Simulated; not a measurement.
# Cs2Gd2S4, r2SCAN: a self-consistent calculation at fixed positions

Program: an electronic-structure code (development build), plane waves with its own PAW datasets. The cell matches entry 4004081 of the Crystallography Open Database, at 1.040 times its volume per atom.

## Input

Lengths are in Å, energies in eV and positions fractional. Keys for the starting density, mixing and convergence are left out.

```yaml
crystal:
  lattice:
    - [4.17100433, 2.40812072, 16.23648865]
    - [-2.08550216, 1.20406036, 8.11824433]
    - [0.0, -2.40813085, 8.11824433]
  atoms:
    - { symbol: Cs, position: [0.0, 0.0, 0.0] }
    - { symbol: Cs, position: [0.5, 0.0, 0.0] }
    - { symbol: Gd, position: [0.25, 0.5, 0.5] }
    - { symbol: Gd, position: [0.75, 0.5, 0.5] }
    - { symbol: S, position: [0.1168, 0.2336, 0.2336] }
    - { symbol: S, position: [0.6168, 0.2336, 0.2336] }
    - { symbol: S, position: [0.3832, 0.7664, 0.7664] }
    - { symbol: S, position: [0.8832, 0.7664, 0.7664] }
kpoints:
  mp_grid: { grid: [3, 5, 5], shift: [0.0, 0.0, 0.0] }
magnetization:
  spin_polarized: true
scf:
  occupations: { method: fermi_dirac }
hamiltonian:
  pseudopotentials: { kind: paw }
  xc: r2scan
basis:
  ecutwfc: 500
```

## Result

- Free energy: -33704.0132 eV per cell, -4213.0016 eV per atom (its zero depends on the PAW datasets)
- Energy extrapolated to zero smearing: -33704.0132 eV per cell
- Valence electrons: 78
- k-points at the start of the run: 38 (the crystal's symmetry wasn't imposed)
- Spin: collinear
- Total spin moment of the cell: about 0.0 μB

Electrons near each atom are the smooth valence density's integral over a sphere (radii in Å: Cs 1.40, Gd 1.40, S 1.32). The spheres may overlap, only waves up to 11 Å⁻¹ are summed, and the values aren't ionic charges. The spin moments are the program's own, from other spheres that don't overlap.

| Atom | Electrons | Spin moment, μB |
|---|---|---|
| Cs 1 | 6.71 | 0.00 |
| Cs 2 | 6.71 | 0.00 |
| Gd 3 | 15.49 | -6.99 |
| Gd 4 | 15.49 | 6.99 |
| S 5 | 5.34 | 0.01 |
| S 6 | 5.34 | -0.01 |
| S 7 | 5.34 | 0.01 |
| S 8 | 5.34 | -0.01 |

Long-wave Fourier components of the smooth valence density, as its integral over the cell times exp(-iG·r), in electrons:

| h k l | d, Å | Re | Im |
|---|---|---|---|
| 2 1 1 | 8.118 | -24.2 | 0.00 |
| 4 2 2 | 4.059 | 21.8 | 0.00 |
| 2 0 0 | 3.573 | -13.9 | 0.00 |
| 0 1 0 | 3.573 | -13.9 | 0.00 |
| 0 0 1 | 3.573 | -13.9 | 0.00 |
| 0 1 1 | 3.463 | 17.6 | 0.00 |
| 2 0 1 | 3.463 | 17.6 | 0.00 |
| 2 1 0 | 3.463 | 17.6 | 0.00 |
| 2 2 1 | 3.107 | 38.2 | 0.00 |
| 4 1 1 | 3.107 | 38.2 | 0.00 |
| 2 1 2 | 3.107 | 38.2 | 0.00 |
| 2 2 2 | 2.901 | -9.57 | 0.00 |
| 4 1 2 | 2.901 | -9.57 | 0.00 |
| 4 2 1 | 2.901 | -9.57 | 0.00 |

This state isn't known to be the ground state.
